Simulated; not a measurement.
# PbTe, PBE: a self-consistent calculation at fixed positions

Program: an electronic-structure code (development build), plane waves with its own PAW datasets. The cell is disordered. It was generated, and needn't be a real material.

## Input

Lengths are in Å, energies in eV and positions fractional. Keys for the starting density, mixing and convergence are left out.

```yaml
crystal:
  lattice:
    - [3.272362, 2.772616, -0.148931]
    - [-4.319561, 1.907163, 0.51349]
    - [0.524017, -1.28089, 3.999305]
  atoms:
    - { symbol: Pb, position: [0.472984, 0.167698, 0.387322] }
    - { symbol: Te, position: [0.214829, 0.53497, 0.889872] }
kpoints:
  mp_grid: { grid: [5, 4, 5], shift: [0.5, 0.5, 0.5] }
magnetization:
  spin_polarized: false
scf:
  occupations: { method: fermi_dirac }
  lower_state_search: "off"
hamiltonian:
  pseudopotentials: { kind: paw }
  xc: pbe
basis:
  ecutwfc: 420
```

## Result

- Free energy: -18886.7683 eV per cell, -9443.3841 eV per atom (its zero depends on the PAW datasets)
- Energy extrapolated to zero smearing: -18886.7616 eV per cell
- Valence electrons: 30
- k-points at the start of the run: 50
- Spin: not polarised

Electrons near each atom are the smooth valence density's integral over a sphere (radii in Å: Pb 1.40, Te 1.40). The spheres may overlap, only waves up to 11 Å⁻¹ are summed, and the values aren't ionic charges.

| Atom | Electrons |
|---|---|
| Pb 1 | 11.86 |
| Te 2 | 14.08 |

Long-wave Fourier components of the smooth valence density, as its integral over the cell times exp(-iG·r), in electrons:

| h k l | d, Å | Re | Im |
|---|---|---|---|
| 0 1 0 | 4.171 | -6.82 | -5.87 |
| 0 0 1 | 4.097 | 1.78 | 1.29 |
| 1 -1 0 | 3.810 | -7.92 | 1.60 |
| 1 0 0 | 3.768 | -6.49 | -12.4 |
| 0 1 -1 | 3.297 | -4.65 | 16.0 |
| 1 0 -1 | 3.129 | 2.30 | -12.6 |
| 1 -1 -1 | 2.821 | 8.28 | 12.0 |
| 1 -1 1 | 2.760 | -10.2 | 10.1 |
| 0 1 1 | 2.653 | -13.5 | -1.57 |
| 1 0 1 | 2.517 | 10.1 | -0.11 |
| 1 -2 0 | 2.342 | 8.02 | -9.92 |
| 1 1 0 | 2.313 | -3.48 | 11.4 |
| 1 1 -1 | 2.273 | 4.36 | 0.05 |
| 1 -2 1 | 2.134 | 1.58 | -0.58 |

This state isn't known to be the ground state.
